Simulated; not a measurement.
# MnSb2O5, PBE: a self-consistent calculation at fixed positions

Program: an electronic-structure code (development build), plane waves with its own PAW datasets. The cell is a crystal's, with a point defect. It was generated, and needn't be a real material.

## Input

Lengths are in Å, energies in eV and positions fractional. Keys for the starting density, mixing and convergence are left out.

```yaml
crystal:
  lattice:
    - [5.161037, 0.015485, 0.098611]
    - [-2.567104, 4.446883, -0.043103]
    - [0.088313, 0.006414, 4.618341]
  atoms:
    - { symbol: Mn, position: [0.002542, 0.995374, 0.985599] }
    - { symbol: Sb, position: [0.370198, 0.683516, 0.49909] }
    - { symbol: Sb, position: [0.683155, 0.342261, 0.49713] }
    - { symbol: O, position: [0.375946, 0.023896, 0.27609] }
    - { symbol: O, position: [0.022491, 0.365466, 0.269248] }
    - { symbol: O, position: [0.650169, 0.661518, 0.266051] }
    - { symbol: O, position: [0.675159, 0.025323, 0.728199] }
    - { symbol: O, position: [0.362894, 0.371136, 0.737236] }
kpoints:
  mp_grid: { grid: [4, 4, 4], shift: [0.0, 0.0, 0.5] }
magnetization:
  spin_polarized: false
scf:
  occupations: { method: fermi_dirac }
  lower_state_search: "off"
hamiltonian:
  pseudopotentials: { kind: paw }
  xc: pbe
basis:
  ecutwfc: 420
```

## Result

- Free energy: -19697.4544 eV per cell, -2462.1818 eV per atom (its zero depends on the PAW datasets)
- Energy extrapolated to zero smearing: -19697.3118 eV per cell
- Valence electrons: 75
- k-points at the start of the run: 32
- Spin: not polarised

Electrons near each atom are the smooth valence density's integral over a sphere (radii in Å: Mn 1.40, Sb 1.40, O 0.95). The spheres may overlap, only waves up to 11 Å⁻¹ are summed, and the values aren't ionic charges.

| Atom | Electrons |
|---|---|
| Mn 1 | 13.99 |
| Sb 2 | 14.09 |
| Sb 3 | 13.93 |
| O 4 | 5.76 |
| O 5 | 5.73 |
| O 6 | 5.85 |
| O 7 | 5.77 |
| O 8 | 5.75 |

Long-wave Fourier components of the smooth valence density, as its integral over the cell times exp(-iG·r), in electrons:

| h k l | d, Å | Re | Im |
|---|---|---|---|
| 0 0 1 | 4.616 | -13.5 | -4.35 |
| 1 0 0 | 4.476 | -7.31 | 2.37 |
| 0 1 0 | 4.455 | 2.13 | -3.70 |
| 1 -1 0 | 4.452 | 3.26 | 5.44 |
| 1 0 1 | 3.270 | 21.0 | -4.56 |
| 1 -1 1 | 3.256 | 16.2 | 2.05 |
| 0 1 1 | 3.209 | 22.7 | 3.39 |
| 0 1 -1 | 3.201 | 15.2 | -3.27 |
| 1 0 -1 | 3.159 | 21.7 | 0.70 |
| 1 -1 -1 | 3.155 | 22.7 | -5.13 |
| 1 1 0 | 2.580 | 14.8 | -4.55 |
| 2 -1 0 | 2.579 | 15.0 | -0.44 |
| 1 -2 0 | 2.567 | 14.1 | -6.00 |
| 0 0 2 | 2.308 | 5.17 | 3.01 |

This state isn't known to be the ground state.
